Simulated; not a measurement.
# Hf2Zn4, a composed functional: a self-consistent calculation at fixed positions

Program: an electronic-structure code (development build), plane waves with its own PAW datasets. The cell matches entry 7221109 of the Crystallography Open Database, at 1.026 times its volume per atom.

## Input

Lengths are in Å, energies in eV and positions fractional. Keys for the starting density, mixing and convergence are left out.

```yaml
crystal:
  lattice:
    - [0.0, 3.692096, 3.692096]
    - [3.692096, 0.0, 3.692096]
    - [3.692096, 3.692096, 0.0]
  atoms:
    - { symbol: Hf, position: [0.0, 0.0, 0.0] }
    - { symbol: Hf, position: [0.25, 0.25, 0.25] }
    - { symbol: Zn, position: [0.625, 0.625, 0.625] }
    - { symbol: Zn, position: [0.125, 0.625, 0.625] }
    - { symbol: Zn, position: [0.625, 0.625, 0.125] }
    - { symbol: Zn, position: [0.625, 0.125, 0.625] }
kpoints:
  mp_grid: { grid: [3, 3, 3], shift: [0, 0, 0] }
magnetization:
  spin_polarized: false
scf:
  occupations: { method: fermi_dirac }
hamiltonian:
  pseudopotentials: { kind: paw }
  xc:
    exchange: hjs_pbesol
    correlation: pbesol
    exx: { coeff: 0.221, omega: 0.21 }
basis:
  ecutwfc: 420
```

## Result

The hybrid ran on the mesh above. Its free energy and density were then corrected to a 4×4×4 mesh, by adding the change that a PBEsol run showed between the two meshes.

- Free energy: -44416.0389 eV per cell, -7402.6732 eV per atom (its zero depends on the PAW datasets)
- Valence electrons: 100
- k-points at the start of the run: 4
- Spin: not polarised

Electrons near each atom are the smooth valence density's integral over a sphere (radii in Å: Hf 1.40, Zn 1.40). The spheres may overlap, only waves up to 11 Å⁻¹ are summed, and the values aren't ionic charges.

| Atom | Electrons |
|---|---|
| Hf 1 | 23.86 |
| Hf 2 | 23.86 |
| Zn 3 | 11.49 |
| Zn 4 | 11.49 |
| Zn 5 | 11.49 |
| Zn 6 | 11.49 |

Long-wave Fourier components of the smooth valence density, as its integral over the cell times exp(-iG·r), in electrons:

| h k l | d, Å | Re | Im |
|---|---|---|---|
| 0 0 1 | 4.263 | 6.84 | -6.84 |
| 0 1 0 | 4.263 | 6.84 | -6.84 |
| 1 0 0 | 4.263 | 6.84 | -6.84 |
| 1 1 1 | 4.263 | 6.84 | 6.84 |
| 1 2 1 | 2.611 | 31.1 | 0.00 |
| 2 1 1 | 2.611 | 31.1 | 0.00 |
| 0 1 -1 | 2.611 | 31.1 | 0.00 |
| 1 0 -1 | 2.611 | 31.1 | 0.00 |
| 1 1 2 | 2.611 | 31.1 | 0.00 |
| 1 -1 0 | 2.611 | 31.1 | 0.00 |
| 0 1 2 | 2.226 | 23.4 | 23.4 |
| 0 2 1 | 2.226 | 23.4 | 23.4 |
| 1 0 2 | 2.226 | 23.4 | 23.4 |
| 1 1 -1 | 2.226 | 23.4 | -23.4 |

This state isn't known to be the ground state.
